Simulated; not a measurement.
# B2Rb6P4, a composed functional: a self-consistent calculation at fixed positions

Program: an electronic-structure code (development build), plane waves with its own PAW datasets. The cell is a known structure type with other elements put in, at an estimated volume, with no exact symmetry. It was generated, and needn't be a real material.

## Input

Lengths are in Å, energies in eV and positions fractional. Keys for the starting density, mixing and convergence are left out.

```yaml
crystal:
  lattice:
    - [4.66525055, 4.82566505, -0.13292536]
    - [4.93833072, -5.10774017, 0.01565923]
    - [3.43581802, 0.04426753, -9.03237915]
  atoms:
    - { symbol: B, position: [0.214629, 0.787284, 0.747481] }
    - { symbol: B, position: [0.789373, 0.221712, 0.249235] }
    - { symbol: Rb, position: [0.157555, 0.845889, 0.248261] }
    - { symbol: Rb, position: [0.843078, 0.156604, 0.748106] }
    - { symbol: P, position: [0.09981, 0.655358, 0.645434] }
    - { symbol: P, position: [0.346462, 0.897624, 0.856661] }
    - { symbol: P, position: [0.900476, 0.343473, 0.355541] }
    - { symbol: P, position: [0.655658, 0.096078, 0.144513] }
    - { symbol: Rb, position: [0.345855, 0.24665, 0.478217] }
    - { symbol: Rb, position: [0.759805, 0.66059, 0.013774] }
    - { symbol: Rb, position: [0.649942, 0.753671, 0.523132] }
    - { symbol: Rb, position: [0.244606, 0.337991, 0.981626] }
kpoints:
  mp_grid: { grid: [3, 3, 2], shift: [0.5, 0.0, 0.0] }
magnetization:
  spin_polarized: false
scf:
  occupations: { method: fermi_dirac, width: 0.0267 }
  lower_state_search: "off"
hamiltonian:
  pseudopotentials: { kind: paw }
  xc: { exchange: { b88: 0.41, pbe: 0.59 }, correlation: pbe }
basis:
  ecutwfc: 420
```

## Result

- Free energy: -22980.0420 eV per cell, -1915.0035 eV per atom (its zero depends on the PAW datasets)
- Energy extrapolated to zero smearing: -22980.0420 eV per cell
- Valence electrons: 80
- k-points at the start of the run: 10
- Spin: not polarised

Electrons near each atom are the smooth valence density's integral over a sphere (radii in Å: B 1.15, Rb 1.40, P 1.39). The spheres may overlap, only waves up to 11 Å⁻¹ are summed, and the values aren't ionic charges.

| Atom | Electrons |
|---|---|
| B 1 | 2.95 |
| B 2 | 2.94 |
| Rb 3 | 7.45 |
| Rb 4 | 7.45 |
| P 5 | 4.61 |
| P 6 | 4.57 |
| P 7 | 4.64 |
| P 8 | 4.52 |
| Rb 9 | 7.46 |
| Rb 10 | 7.45 |
| Rb 11 | 7.46 |
| Rb 12 | 7.45 |

Long-wave Fourier components of the smooth valence density, as its integral over the cell times exp(-iG·r), in electrons:

| h k l | d, Å | Re | Im |
|---|---|---|---|
| 0 0 1 | 8.986 | 0.10 | 0.29 |
| 0 1 0 | 6.855 | 4.19 | 0.00 |
| 1 0 0 | 6.430 | 3.67 | -0.12 |
| 0 1 1 | 6.299 | -4.08 | 0.01 |
| 1 0 1 | 6.122 | 3.88 | -0.08 |
| 1 -1 0 | 4.959 | -1.95 | 0.07 |
| 0 1 -1 | 4.872 | 1.77 | 0.32 |
| 1 1 1 | 4.751 | -0.58 | 0.09 |
| 1 0 -1 | 4.639 | 0.33 | 0.14 |
| 0 0 2 | 4.493 | 4.01 | -0.08 |
| 1 1 0 | 4.460 | -4.05 | -0.29 |
| 1 -1 1 | 4.401 | -7.21 | -0.28 |
| 0 1 2 | 4.308 | -6.77 | -0.34 |
| 1 0 2 | 4.306 | -7.30 | -0.16 |

This state isn't known to be the ground state.
